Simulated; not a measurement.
# F6HgBiCs2, r2SCAN: a self-consistent calculation at fixed positions

Program: an electronic-structure code (development build), plane waves with its own PAW datasets. The cell is a known structure type with other elements put in, at an estimated volume, with no exact symmetry. It was generated, and needn't be a real material.

## Input

Lengths are in Å, energies in eV and positions fractional. Keys for the starting density, mixing and convergence are left out.

```yaml
crystal:
  lattice:
    - [-0.11760888, 4.66578325, 4.79165034]
    - [4.85815692, -0.07746751, 4.75150896]
    - [4.87827323, 4.64575819, -0.09758381]
  atoms:
    - { symbol: F, position: [0.769308, 0.24435, 0.249465] }
    - { symbol: F, position: [0.232786, 0.760091, 0.253406] }
    - { symbol: F, position: [0.235961, 0.755946, 0.766882] }
    - { symbol: F, position: [0.759639, 0.238103, 0.762695] }
    - { symbol: F, position: [0.252136, 0.235186, 0.753585] }
    - { symbol: F, position: [0.755636, 0.763212, 0.235895] }
    - { symbol: Hg, position: [0.495976, 0.499281, 0.487533] }
    - { symbol: Bi, position: [0.988552, 0.993331, 0.009106] }
    - { symbol: Cs, position: [0.254793, 0.238736, 0.25122] }
    - { symbol: Cs, position: [0.755954, 0.751863, 0.753729] }
kpoints:
  mp_grid: { grid: [3, 3, 3], shift: [0.0, 0.0, 0.0] }
magnetization:
  spin_polarized: false
scf:
  occupations: { method: fermi_dirac }
  lower_state_search: "off"
hamiltonian:
  pseudopotentials: { kind: paw }
  xc: r2scan
basis:
  ecutwfc: 500
```

## Result

- Free energy: -42475.3972 eV per cell, -4247.5397 eV per atom (its zero depends on the PAW datasets)
- Energy extrapolated to zero smearing: -42475.3470 eV per cell
- Valence electrons: 95
- k-points at the start of the run: 14
- Spin: not polarised

Electrons near each atom are the smooth valence density's integral over a sphere (radii in Å: F 0.96, Hg 1.40, Bi 1.40, Cs 1.40). The spheres may overlap, only waves up to 11 Å⁻¹ are summed, and the values aren't ionic charges.

| Atom | Electrons |
|---|---|
| F 1 | 6.67 |
| F 2 | 6.70 |
| F 3 | 6.67 |
| F 4 | 6.69 |
| F 5 | 6.67 |
| F 6 | 6.69 |
| Hg 7 | 18.40 |
| Bi 8 | 12.51 |
| Cs 9 | 6.67 |
| Cs 10 | 6.67 |

Long-wave Fourier components of the smooth valence density, as its integral over the cell times exp(-iG·r), in electrons:

| h k l | d, Å | Re | Im |
|---|---|---|---|
| 1 0 0 | 5.620 | -2.70 | 0.37 |
| 0 0 1 | 5.591 | -3.41 | -1.99 |
| 0 1 0 | 5.564 | -2.31 | 0.40 |
| 1 1 1 | 5.444 | -4.98 | -1.18 |
| 0 1 1 | 4.925 | 29.2 | 1.61 |
| 1 1 0 | 4.819 | 29.1 | 2.16 |
| 1 0 1 | 4.694 | 29.0 | 1.93 |
| 1 0 -1 | 3.494 | 18.8 | 1.42 |
| 1 -1 0 | 3.433 | 18.6 | -0.30 |
| 1 2 1 | 3.396 | 18.1 | 2.86 |
| 0 1 -1 | 3.383 | 18.2 | 0.44 |
| 1 1 2 | 3.363 | 17.8 | 5.03 |
| 2 1 1 | 3.341 | 17.6 | 1.59 |
| 1 -1 -1 | 2.988 | -5.46 | 1.42 |

This state isn't known to be the ground state.
